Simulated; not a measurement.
# PbNiF6, a composed functional: a self-consistent calculation at fixed positions

Program: an electronic-structure code (development build), plane waves with its own PAW datasets. The cell is strained, with displaced atoms. It was generated, and needn't be a real material.

## Input

Lengths are in Å, energies in eV and positions fractional. Keys for the starting density, mixing and convergence are left out.

```yaml
crystal:
  lattice:
    - [2.498393, 4.420339, 0.150218]
    - [-2.615395, 4.48789, 0.065507]
    - [0.114878, -2.857847, 4.684125]
  atoms:
    - { symbol: Pb, position: [0.512569, 0.503895, 0.512081] }
    - { symbol: Ni, position: [0.001969, 0.000513, 0.983945] }
    - { symbol: F, position: [0.247008, 0.626705, 0.756653] }
    - { symbol: F, position: [0.899375, 0.236478, 0.763672] }
    - { symbol: F, position: [0.622585, 0.917696, 0.76198] }
    - { symbol: F, position: [0.76406, 0.380629, 0.24584] }
    - { symbol: F, position: [0.100702, 0.752433, 0.223865] }
    - { symbol: F, position: [0.37879, 0.098806, 0.223953] }
kpoints:
  mp_grid: { grid: [4, 4, 4], shift: [0.0, 0.5, 0.5] }
magnetization:
  spin_polarized: false
scf:
  occupations: { method: fermi_dirac }
  lower_state_search: "off"
hamiltonian:
  pseudopotentials: { kind: paw }
  xc:
    exchange: { pbe: { weight: 1.0, kappa: 0.773, mu: 0.112 } }
    correlation: pbe
basis:
  ecutwfc: 420
```

## Result

- Free energy: -22294.8242 eV per cell, -2786.8530 eV per atom (its zero depends on the PAW datasets)
- Energy extrapolated to zero smearing: -22294.7475 eV per cell
- Valence electrons: 74
- k-points at the start of the run: 32
- Spin: not polarised

Electrons near each atom are the smooth valence density's integral over a sphere (radii in Å: Pb 1.40, Ni 1.38, F 0.96). The spheres may overlap, only waves up to 11 Å⁻¹ are summed, and the values aren't ionic charges.

| Atom | Electrons |
|---|---|
| Pb 1 | 12.22 |
| Ni 2 | 18.13 |
| F 3 | 6.73 |
| F 4 | 6.71 |
| F 5 | 6.66 |
| F 6 | 6.69 |
| F 7 | 6.65 |
| F 8 | 6.64 |

Long-wave Fourier components of the smooth valence density, as its integral over the cell times exp(-iG·r), in electrons:

| h k l | d, Å | Re | Im |
|---|---|---|---|
| 0 0 1 | 4.750 | 8.85 | 2.39 |
| 0 1 0 | 4.272 | 7.74 | -0.12 |
| 1 0 0 | 4.250 | 7.25 | 0.57 |
| 1 1 -1 | 4.190 | 7.36 | -2.00 |
| 1 1 0 | 3.858 | 27.3 | -0.68 |
| 0 1 -1 | 3.804 | 27.3 | -1.88 |
| 1 0 -1 | 3.647 | 26.5 | -2.01 |
| 1 0 1 | 2.837 | 17.1 | -0.91 |
| 0 1 1 | 2.783 | 18.0 | 1.60 |
| 1 1 -2 | 2.717 | 14.8 | -3.28 |
| 1 2 -1 | 2.596 | 5.47 | -1.25 |
| 1 -1 0 | 2.555 | 3.68 | -0.27 |
| 2 1 -1 | 2.535 | 4.04 | -0.99 |
| 1 1 1 | 2.454 | 4.29 | 3.21 |

This state isn't known to be the ground state.
